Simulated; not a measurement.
# Cu2Cr4Se8, r2SCAN: a self-consistent calculation at fixed positions

Program: an electronic-structure code (development build), plane waves with its own PAW datasets. The cell is a known structure type with other elements put in, then strained and with its atoms displaced. It was generated, and needn't be a real material.

## Input

Lengths are in Å, energies in eV and positions fractional. Keys for the starting density, mixing and convergence are left out.

```yaml
crystal:
  lattice:
    - [0.000974, 5.096755, 5.08254]
    - [5.096796, -0.00059, 5.084103]
    - [5.101511, 5.103034, -0.005304]
  atoms:
    - { symbol: Cu, position: [0.115714, 0.109303, 0.126578] }
    - { symbol: Cu, position: [0.85778, 0.874442, 0.880039] }
    - { symbol: Cr, position: [0.512196, 0.50775, 0.501137] }
    - { symbol: Cr, position: [0.001437, 0.489005, 0.493825] }
    - { symbol: Cr, position: [0.473942, 0.493431, 0.991704] }
    - { symbol: Cr, position: [0.515951, 0.982575, 0.506035] }
    - { symbol: Se, position: [0.238134, 0.236908, 0.291044] }
    - { symbol: Se, position: [0.269903, 0.709686, 0.761142] }
    - { symbol: Se, position: [0.249959, 0.254476, 0.725586] }
    - { symbol: Se, position: [0.71249, 0.322872, 0.737604] }
    - { symbol: Se, position: [0.720581, 0.267452, 0.258578] }
    - { symbol: Se, position: [0.729725, 0.756754, 0.763768] }
    - { symbol: Se, position: [0.249283, 0.752177, 0.242863] }
    - { symbol: Se, position: [0.755083, 0.701481, 0.278081] }
kpoints:
  mp_grid: { grid: [3, 3, 3], shift: [0.0, 0.0, 0.5] }
magnetization:
  spin_polarized: false
scf:
  occupations: { method: fermi_dirac }
  lower_state_search: "off"
hamiltonian:
  pseudopotentials: { kind: paw }
  xc: r2scan
basis:
  ecutwfc: 500
```

## Result

- Free energy: -70619.0673 eV per cell, -5044.2191 eV per atom (its zero depends on the PAW datasets)
- Energy extrapolated to zero smearing: -70618.7449 eV per cell
- Valence electrons: 222
- k-points at the start of the run: 14
- Spin: not polarised

Electrons near each atom are the smooth valence density's integral over a sphere (radii in Å: Cu 1.40, Cr 1.40, Se 1.40). The spheres may overlap, only waves up to 11 Å⁻¹ are summed, and the values aren't ionic charges.

| Atom | Electrons |
|---|---|
| Cu 1 | 19.00 |
| Cu 2 | 18.82 |
| Cr 3 | 13.81 |
| Cr 4 | 13.60 |
| Cr 5 | 13.74 |
| Cr 6 | 13.33 |
| Se 7 | 15.24 |
| Se 8 | 15.36 |
| Se 9 | 15.19 |
| Se 10 | 15.54 |
| Se 11 | 15.18 |
| Se 12 | 15.27 |
| Se 13 | 15.29 |
| Se 14 | 15.38 |

Long-wave Fourier components of the smooth valence density, as its integral over the cell times exp(-iG·r), in electrons:

| h k l | d, Å | Re | Im |
|---|---|---|---|
| 0 0 1 | 5.889 | -7.00 | 0.60 |
| 0 1 0 | 5.882 | -13.0 | 2.39 |
| 1 1 1 | 5.881 | 4.42 | 2.64 |
| 1 0 0 | 5.880 | -8.33 | 1.42 |
| 1 0 1 | 5.100 | -0.29 | -10.2 |
| 0 1 1 | 5.099 | 1.54 | 1.42 |
| 1 1 0 | 5.086 | 0.71 | -6.79 |
| 1 1 2 | 3.608 | -32.7 | -4.48 |
| 1 -1 0 | 3.604 | 34.6 | -3.76 |
| 0 1 -1 | 3.604 | 33.1 | 12.0 |
| 1 0 -1 | 3.602 | 30.5 | 7.05 |
| 1 2 1 | 3.599 | -30.8 | -26.9 |
| 2 1 1 | 3.599 | -30.0 | -11.3 |
| 1 0 2 | 3.077 | -35.7 | -0.54 |

This state isn't known to be the ground state.
